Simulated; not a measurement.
# Ag2F6Rb2, PBE: a self-consistent calculation at fixed positions

Program: an electronic-structure code (development build), plane waves with its own PAW datasets. The cell is strained, with displaced atoms. It was generated, and needn't be a real material.

## Input

Lengths are in Å, energies in eV and positions fractional. Keys for the starting density, mixing and convergence are left out.

```yaml
crystal:
  lattice:
    - [-3.089472, 3.087912, 4.12161]
    - [3.086115, -3.090928, 4.121354]
    - [3.089186, 3.090641, -4.123874]
  atoms:
    - { symbol: Ag, position: [0.483823, 0.995679, 0.474613] }
    - { symbol: Ag, position: [0.000635, 0.458695, 0.496353] }
    - { symbol: F, position: [0.779957, 0.291574, 0.529966] }
    - { symbol: F, position: [0.27736, 0.747468, 0.524247] }
    - { symbol: Rb, position: [0.25673, 0.224526, 0.043331] }
    - { symbol: Rb, position: [0.765283, 0.752168, 0.998498] }
    - { symbol: F, position: [0.713451, 0.231072, 0.955825] }
    - { symbol: F, position: [0.233791, 0.301286, 0.528645] }
    - { symbol: F, position: [0.266374, 0.850627, 0.078031] }
    - { symbol: F, position: [0.771582, 0.695714, 0.494656] }
kpoints:
  mp_grid: { grid: [4, 4, 4], shift: [0.5, 0.5, 0.5] }
magnetization:
  spin_polarized: false
scf:
  occupations: { method: fermi_dirac }
  lower_state_search: "off"
hamiltonian:
  pseudopotentials: { kind: paw }
  xc: pbe
basis:
  ecutwfc: 420
```

## Result

- Free energy: -26563.9864 eV per cell, -2656.3986 eV per atom (its zero depends on the PAW datasets)
- Energy extrapolated to zero smearing: -26563.9642 eV per cell
- Valence electrons: 98
- k-points at the start of the run: 32
- Spin: not polarised

Electrons near each atom are the smooth valence density's integral over a sphere (radii in Å: Ag 1.40, F 0.96, Rb 1.40). The spheres may overlap, only waves up to 11 Å⁻¹ are summed, and the values aren't ionic charges.

| Atom | Electrons |
|---|---|
| Ag 1 | 18.59 |
| Ag 2 | 19.24 |
| F 3 | 6.83 |
| F 4 | 6.68 |
| Rb 5 | 7.52 |
| Rb 6 | 7.47 |
| F 7 | 6.69 |
| F 8 | 6.86 |
| F 9 | 6.85 |
| F 10 | 6.68 |

Long-wave Fourier components of the smooth valence density, as the integral over the cell of the density times exp(-iG·r), in electrons:

| h k l | d, Å | Re | Im |
|---|---|---|---|
| 0 1 -1 | 4.946 | 6.82 | 6.57 |
| 1 0 -1 | 4.944 | 2.22 | -0.03 |
| 1 0 0 | 4.942 | -0.18 | -1.86 |
| 0 1 0 | 4.940 | 0.34 | -4.53 |
| 1 -1 0 | 4.368 | -31.0 | -2.38 |
| 0 0 1 | 4.367 | -31.8 | -2.51 |
| 1 1 -1 | 4.122 | 30.9 | 2.81 |
| 1 -1 1 | 3.089 | 22.6 | -6.17 |
| 1 -1 -1 | 3.088 | 26.6 | -7.79 |
| 1 1 -2 | 2.999 | -21.3 | -3.13 |
| 2 0 -1 | 2.998 | -22.9 | -4.30 |
| 0 2 -1 | 2.998 | -20.7 | -2.63 |
| 1 1 0 | 2.996 | -23.9 | -9.74 |
| 0 1 -2 | 2.620 | -3.74 | -5.10 |

This state isn't known to be the ground state.
